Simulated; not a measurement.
# Ga8Mg2Sr4Si2, r2SCAN: a self-consistent calculation at fixed positions

Program: an electronic-structure code (development build), plane waves with its own PAW datasets. The cell is a known structure type with other elements put in, at an estimated volume. It was generated, and needn't be a real material.

## Input

Lengths are in Å, energies in eV and positions fractional. Keys for the starting density, mixing and convergence are left out.

```yaml
crystal:
  lattice:
    - [8.138856, 0.0, 0.0]
    - [0.0, 6.362578, 0.0]
    - [0.003191, 0.0, 6.102691]
  atoms:
    - { symbol: Ga, position: [0.71678, 0.60026, 0.43548] }
    - { symbol: Ga, position: [0.21678, 0.39974, 0.93548] }
    - { symbol: Ga, position: [0.27791, 0.71452, 0.31204] }
    - { symbol: Ga, position: [0.77791, 0.28548, 0.81204] }
    - { symbol: Mg, position: [0.0, 0.18612, 0.0] }
    - { symbol: Mg, position: [0.5, 0.81388, 0.5] }
    - { symbol: Ga, position: [0.93827, 0.21182, 0.36245] }
    - { symbol: Ga, position: [0.43827, 0.78818, 0.86245] }
    - { symbol: Ga, position: [0.55832, 0.15553, 0.42645] }
    - { symbol: Ga, position: [0.05832, 0.84447, 0.92645] }
    - { symbol: Sr, position: [0.49469, 0.18565, 0.98922] }
    - { symbol: Sr, position: [0.99469, 0.81435, 0.48922] }
    - { symbol: Sr, position: [0.7499, 0.6718, 0.98468] }
    - { symbol: Sr, position: [0.2499, 0.3282, 0.48468] }
    - { symbol: Si, position: [0.24768, 0.68748, 0.00561] }
    - { symbol: Si, position: [0.74768, 0.31252, 0.50561] }
kpoints:
  mp_grid: { grid: [3, 3, 3], shift: [0.0, 0.5, 0.0] }
magnetization:
  spin_polarized: false
scf:
  occupations: { method: fermi_dirac }
  lower_state_search: "off"
hamiltonian:
  pseudopotentials: { kind: paw }
  xc: r2scan
basis:
  ecutwfc: 500
```

## Result

- Free energy: -49646.6776 eV per cell, -3102.9173 eV per atom (its zero depends on the PAW datasets)
- Energy extrapolated to zero smearing: -49646.5726 eV per cell
- Valence electrons: 172
- k-points at the start of the run: 10
- Spin: not polarised

Electrons near each atom are the smooth valence density's integral over a sphere (radii in Å: Ga 1.40, Mg 1.40, Sr 1.40, Si 1.40). The spheres may overlap, only waves up to 11 Å⁻¹ are summed, and the values aren't ionic charges.

| Atom | Electrons |
|---|---|
| Ga 1 | 12.77 |
| Ga 2 | 12.77 |
| Ga 3 | 12.80 |
| Ga 4 | 12.80 |
| Mg 5 | 9.66 |
| Mg 6 | 9.66 |
| Ga 7 | 12.75 |
| Ga 8 | 12.75 |
| Ga 9 | 12.74 |
| Ga 10 | 12.74 |
| Sr 11 | 8.33 |
| Sr 12 | 8.33 |
| Sr 13 | 8.24 |
| Sr 14 | 8.24 |
| Si 15 | 5.72 |
| Si 16 | 5.72 |

Long-wave Fourier components of the smooth valence density, as its integral over the cell times exp(-iG·r), in electrons:

| h k l | d, Å | Re | Im |
|---|---|---|---|
| 0 1 0 | 6.363 | -2.04 | 0.00 |
| 1 1 0 | 5.013 | 15.3 | -11.9 |
| 1 -1 0 | 5.013 | -15.3 | 11.9 |
| 1 0 1 | 4.884 | 10.8 | -17.9 |
| 1 0 -1 | 4.881 | 17.3 | -13.9 |
| 0 1 1 | 4.404 | 0.43 | -1.55 |
| 0 1 -1 | 4.404 | -0.43 | -1.55 |
| 2 0 0 | 4.069 | 3.55 | 0.02 |
| 1 1 1 | 3.874 | 6.26 | 3.05 |
| 1 -1 1 | 3.874 | 6.26 | 3.05 |
| 1 1 -1 | 3.873 | 3.05 | 5.15 |
| 1 -1 -1 | 3.873 | 3.05 | 5.15 |
| 2 1 0 | 3.428 | 46.5 | 1.20 |
| 2 -1 0 | 3.428 | 46.5 | 1.20 |

This state isn't known to be the ground state.
